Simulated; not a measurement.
# K2La2O4, a composed functional: a self-consistent calculation at fixed positions

Program: an electronic-structure code (development build), plane waves with its own PAW datasets. The cell is strained, with displaced atoms. It was generated, and needn't be a real material.

## Input

Lengths are in Å, energies in eV and positions fractional. Keys for the starting density, mixing and convergence are left out.

```yaml
crystal:
  lattice:
    - [5.44311, 3.452599, 0.190993]
    - [-1.745891, 3.33399, 0.053276]
    - [1.930437, 1.321571, 6.465343]
  atoms:
    - { symbol: K, position: [0.035613, 0.959857, 0.961767] }
    - { symbol: K, position: [0.496023, 0.558424, 0.99634] }
    - { symbol: La, position: [0.995671, 0.530713, 0.504371] }
    - { symbol: La, position: [0.530447, 0.983404, 0.519213] }
    - { symbol: O, position: [0.273471, 0.486649, 0.688114] }
    - { symbol: O, position: [0.735537, 0.996767, 0.723028] }
    - { symbol: O, position: [0.231048, 0.91309, 0.289137] }
    - { symbol: O, position: [0.76328, 0.521391, 0.261661] }
kpoints:
  mp_grid: { grid: [3, 5, 3], shift: [0.0, 0.5, 0.0] }
magnetization:
  spin_polarized: false
scf:
  occupations: { method: fermi_dirac }
  lower_state_search: "off"
hamiltonian:
  pseudopotentials: { kind: paw }
  xc: { exchange: rpw86, correlation: pbe }
basis:
  ecutwfc: 420
```

## Result

- Free energy: -18028.0113 eV per cell, -2253.5014 eV per atom (its zero depends on the PAW datasets)
- Energy extrapolated to zero smearing: -18028.0113 eV per cell
- Valence electrons: 64
- k-points at the start of the run: 23
- Spin: not polarised

Electrons near each atom are the smooth valence density's integral over a sphere (radii in Å: K 1.40, La 1.40, O 0.95). The spheres may overlap, only waves up to 11 Å⁻¹ are summed, and the values aren't ionic charges.

| Atom | Electrons |
|---|---|
| K 1 | 7.89 |
| K 2 | 7.92 |
| La 3 | 8.27 |
| La 4 | 8.27 |
| O 5 | 5.62 |
| O 6 | 5.66 |
| O 7 | 5.60 |
| O 8 | 5.56 |

Long-wave Fourier components of the smooth valence density, as the integral over the cell of the density times exp(-iG·r), in electrons:

| h k l | d, Å | Re | Im |
|---|---|---|---|
| 0 0 1 | 6.392 | -6.72 | 2.79 |
| 1 0 0 | 5.983 | -0.24 | -0.02 |
| 1 0 1 | 5.478 | -0.32 | -2.86 |
| 0 1 0 | 3.750 | -0.44 | 8.38 |
| 1 0 -1 | 3.740 | -0.28 | 0.80 |
| 1 0 2 | 3.378 | 0.10 | 2.22 |
| 1 1 0 | 3.280 | 3.16 | 0.61 |
| 0 1 1 | 3.269 | 3.33 | 4.00 |
| 1 1 1 | 3.223 | 0.94 | -5.53 |
| 0 1 -1 | 3.200 | -2.55 | -1.25 |
| 0 0 2 | 3.196 | 2.04 | -0.62 |
| 2 0 1 | 3.194 | 5.52 | 1.46 |
| 1 -1 0 | 3.084 | 0.32 | 0.23 |
| 2 0 0 | 2.991 | -0.48 | -3.06 |

This state isn't known to be the ground state.
